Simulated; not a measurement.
# Sc2Al2O2C2, PBE: a self-consistent calculation at fixed positions

Program: an electronic-structure code (development build), plane waves with its own PAW datasets. The cell is disordered. It was generated, and needn't be a real material.

## Input

Lengths are in Å, energies in eV and positions fractional. Keys for the starting density, mixing and convergence are left out.

```yaml
crystal:
  lattice:
    - [4.79973, 1.370766, -0.269041]
    - [-0.170458, 4.573072, 0.147672]
    - [0.354244, -0.09734, 4.557328]
  atoms:
    - { symbol: Sc, position: [0.066316, 0.998318, 0.374597] }
    - { symbol: Sc, position: [0.133439, 0.554434, 0.874117] }
    - { symbol: Al, position: [0.584565, 0.795601, 0.866708] }
    - { symbol: Al, position: [0.578584, 0.337959, 0.201195] }
    - { symbol: O, position: [0.863989, 0.090212, 0.907418] }
    - { symbol: O, position: [0.7924, 0.664064, 0.248935] }
    - { symbol: C, position: [0.43936, 0.166338, 0.589158] }
    - { symbol: C, position: [0.702145, 0.372075, 0.657579] }
kpoints:
  mp_grid: { grid: [4, 4, 4], shift: [0.5, 0.5, 0.0] }
magnetization:
  spin_polarized: false
scf:
  occupations: { method: fermi_dirac }
  lower_state_search: "off"
hamiltonian:
  pseudopotentials: { kind: paw }
  xc: pbe
basis:
  ecutwfc: 420
```

## Result

- Free energy: -6980.5584 eV per cell, -872.5698 eV per atom (its zero depends on the PAW datasets)
- Energy extrapolated to zero smearing: -6980.4886 eV per cell
- Valence electrons: 48
- k-points at the start of the run: 32
- Spin: not polarised

Electrons near each atom are the smooth valence density's integral over a sphere (radii in Å: Sc 1.40, Al 1.40, O 0.95, C 1.06). The spheres may overlap, only waves up to 11 Å⁻¹ are summed, and the values aren't ionic charges.

| Atom | Electrons |
|---|---|
| Sc 1 | 9.54 |
| Sc 2 | 9.69 |
| Al 3 | 2.58 |
| Al 4 | 2.57 |
| O 5 | 5.65 |
| O 6 | 5.63 |
| C 7 | 3.68 |
| C 8 | 3.63 |

Long-wave Fourier components of the smooth valence density, as its integral over the cell times exp(-iG·r), in electrons:

| h k l | d, Å | Re | Im |
|---|---|---|---|
| 1 0 0 | 4.857 | 11.5 | 2.61 |
| 0 0 1 | 4.572 | 1.38 | 1.60 |
| 0 1 0 | 4.449 | 1.15 | -0.20 |
| 1 1 0 | 3.752 | 4.17 | 4.21 |
| 1 0 1 | 3.351 | 6.07 | -1.48 |
| 1 0 -1 | 3.307 | 0.27 | 3.52 |
| 0 1 1 | 3.196 | -0.62 | -2.28 |
| 0 1 -1 | 3.181 | -11.5 | 7.67 |
| 1 -1 0 | 2.951 | 2.69 | -2.68 |
| 1 1 1 | 2.921 | -8.68 | 6.95 |
| 1 1 -1 | 2.880 | 5.31 | 5.09 |
| 1 -1 1 | 2.485 | -11.5 | -0.98 |
| 1 -1 -1 | 2.474 | 0.81 | 18.7 |
| 2 0 0 | 2.428 | -0.90 | -2.97 |

This state isn't known to be the ground state.
